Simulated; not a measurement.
# Te8Rb2Se2, a composed functional: a self-consistent calculation at fixed positions

Program: an electronic-structure code (development build), plane waves with its own PAW datasets. The cell is a known structure type with other elements put in, then strained and with its atoms displaced. It was generated, and needn't be a real material.

## Input

Lengths are in Å, energies in eV and positions fractional. Keys for the starting density, mixing and convergence are left out.

```yaml
crystal:
  lattice:
    - [6.749934, -0.039944, 0.005168]
    - [-0.039944, 6.785975, 0.016019]
    - [0.006782, 0.02102, 8.901537]
  atoms:
    - { symbol: Te, position: [0.587441, 0.078295, 0.274985] }
    - { symbol: Te, position: [0.368942, 0.636347, 0.289745] }
    - { symbol: Te, position: [0.868821, 0.323566, 0.288048] }
    - { symbol: Te, position: [0.132209, 0.877273, 0.308583] }
    - { symbol: Te, position: [0.597367, 0.414362, 0.702707] }
    - { symbol: Te, position: [0.359203, 0.879153, 0.712076] }
    - { symbol: Te, position: [0.86885, 0.091681, 0.714452] }
    - { symbol: Te, position: [0.120768, 0.656388, 0.693855] }
    - { symbol: Rb, position: [0.216707, 0.271456, 0.98432] }
    - { symbol: Rb, position: [0.751872, 0.738028, 0.011677] }
    - { symbol: Se, position: [0.231629, 0.240632, 0.484702] }
    - { symbol: Se, position: [0.786114, 0.706356, 0.500748] }
kpoints:
  mp_grid: { grid: [3, 3, 2], shift: [0.0, 0.5, 0.0] }
magnetization:
  spin_polarized: false
scf:
  occupations: { method: fermi_dirac }
  lower_state_search: "off"
hamiltonian:
  pseudopotentials: { kind: paw }
  xc: { exchange: { b88: 0.8, rpw86: 0.2 }, correlation: lyp }
basis:
  ecutwfc: 420
```

## Result

- Free energy: -73559.6936 eV per cell, -6129.9745 eV per atom (its zero depends on the PAW datasets)
- Energy extrapolated to zero smearing: -73559.5802 eV per cell
- Valence electrons: 178
- k-points at the start of the run: 10
- Spin: not polarised

Electrons near each atom are the smooth valence density's integral over a sphere (radii in Å: Te 1.40, Rb 1.40, Se 1.40). The spheres may overlap, only waves up to 11 Å⁻¹ are summed, and the values aren't ionic charges.

| Atom | Electrons |
|---|---|
| Te 1 | 14.18 |
| Te 2 | 14.36 |
| Te 3 | 14.16 |
| Te 4 | 14.34 |
| Te 5 | 14.02 |
| Te 6 | 14.48 |
| Te 7 | 14.04 |
| Te 8 | 14.46 |
| Rb 9 | 7.46 |
| Rb 10 | 7.47 |
| Se 11 | 14.72 |
| Se 12 | 14.76 |

Long-wave Fourier components of the smooth valence density, as its integral over the cell times exp(-iG·r), in electrons:

| h k l | d, Å | Re | Im |
|---|---|---|---|
| 0 0 1 | 8.902 | -45.6 | -1.45 |
| 0 1 0 | 6.786 | 4.57 | 7.14 |
| 1 0 0 | 6.750 | 3.33 | -5.22 |
| 0 1 1 | 5.409 | -4.23 | -7.81 |
| 0 1 -1 | 5.384 | 6.30 | 0.06 |
| 1 0 1 | 5.382 | -5.55 | 6.21 |
| 1 0 -1 | 5.374 | -3.95 | 1.98 |
| 1 -1 0 | 4.814 | -6.51 | -3.25 |
| 1 1 0 | 4.757 | 11.8 | -3.92 |
| 0 0 2 | 4.451 | -45.6 | 0.49 |
| 1 -1 -1 | 4.238 | -10.1 | 1.53 |
| 1 -1 1 | 4.230 | 3.91 | 16.8 |
| 1 1 1 | 4.204 | -3.28 | 7.33 |
| 1 1 -1 | 4.188 | 3.36 | -3.80 |

This state isn't known to be the ground state.
